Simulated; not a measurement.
# Al4H12, PBE: a self-consistent calculation at fixed positions

Program: an electronic-structure code (development build), plane waves with its own PAW datasets. The cell is a slab in vacuum. It was generated, and needn't be a real material.

## Input

Lengths are in Å, energies in eV and positions fractional. Keys for the starting density, mixing and convergence are left out.

```yaml
crystal:
  lattice:
    - [4.430536, 0.0, 0.0]
    - [2.214099, 3.835633, 0.0]
    - [0.0, 0.0, 23.92086387]
  atoms:
    - { symbol: Al, position: [0.964034, 0.956511, 0.35533834] }
    - { symbol: Al, position: [0.612083, 0.631656, 0.51842611] }
    - { symbol: Al, position: [0.303957, 0.297315, 0.43869007] }
    - { symbol: Al, position: [0.976834, 0.956471, 0.60040591] }
    - { symbol: H, position: [0.581642, 0.33682, 0.47574188] }
    - { symbol: H, position: [0.263027, 0.974636, 0.64129824] }
    - { symbol: H, position: [0.946329, 0.590879, 0.48280856] }
    - { symbol: H, position: [0.618243, 0.254167, 0.64198829] }
    - { symbol: H, position: [0.322322, 0.956575, 0.47848501] }
    - { symbol: H, position: [0.99008, 0.637235, 0.64466166] }
    - { symbol: H, position: [0.987209, 0.275222, 0.39865399] }
    - { symbol: H, position: [0.650625, 0.937431, 0.55841025] }
    - { symbol: H, position: [0.628462, 0.99242, 0.40032049] }
    - { symbol: H, position: [0.288078, 0.665121, 0.56146055] }
    - { symbol: H, position: [0.225748, 0.621316, 0.39318704] }
    - { symbol: H, position: [0.918114, 0.301587, 0.56277016] }
kpoints:
  mp_grid: { grid: [5, 5, 1], shift: [0.0, 0.0, 0.0] }
magnetization:
  spin_polarized: false
scf:
  occupations: { method: gaussian, width: 0.2093 }
  lower_state_search: "off"
hamiltonian:
  pseudopotentials: { kind: paw }
  xc: pbe
efield:
  axis: 3
  dipole_correction: true
  amplitude: -0.111
basis:
  ecutwfc: 420
```

## Result

- Free energy: -2334.7134 eV per cell, -145.9196 eV per atom (its zero depends on the PAW datasets)
- Energy extrapolated to zero smearing: -2334.6499 eV per cell
- Valence electrons: 24
- k-points at the start of the run: 13
- Spin: not polarised

Electrons near each atom are the smooth valence density's integral over a sphere (radii in Å: Al 1.40, H 0.66). The spheres may overlap, only waves up to 11 Å⁻¹ are summed, and the values aren't ionic charges.

| Atom | Electrons |
|---|---|
| Al 1 | 1.99 |
| Al 2 | 2.54 |
| Al 3 | 2.54 |
| Al 4 | 2.56 |
| H 5 | 0.77 |
| H 6 | 0.61 |
| H 7 | 0.74 |
| H 8 | 0.55 |
| H 9 | 0.74 |
| H 10 | 0.56 |
| H 11 | 0.70 |
| H 12 | 0.71 |
| H 13 | 0.73 |
| H 14 | 0.75 |
| H 15 | 0.76 |
| H 16 | 0.72 |

Long-wave Fourier components of the smooth valence density, as the integral over the cell of the density times exp(-iG·r), in electrons:

| h k l | d, Å | Re | Im |
|---|---|---|---|
| 0 0 1 | 23.921 | -19.7 | -0.02 |
| 0 0 2 | 11.960 | 9.79 | -0.09 |
| 0 0 3 | 7.974 | -0.52 | 0.04 |
| 0 0 4 | 5.980 | -3.73 | 0.37 |
| 0 0 5 | 4.784 | 3.04 | -0.65 |
| 0 0 6 | 3.987 | -0.41 | 0.16 |
| 1 0 0 | 3.837 | 1.15 | -0.11 |
| 1 1 0 | 3.836 | 0.89 | 0.86 |
| 0 1 0 | 3.836 | 1.14 | 0.27 |
| 1 0 1 | 3.789 | -0.81 | -0.12 |
| 1 0 -1 | 3.789 | -0.07 | 0.19 |
| 1 1 1 | 3.788 | 0.13 | 0.07 |
| 1 1 -1 | 3.788 | -0.92 | -0.76 |
| 0 1 1 | 3.787 | -1.08 | -0.12 |

This state isn't known to be the ground state.
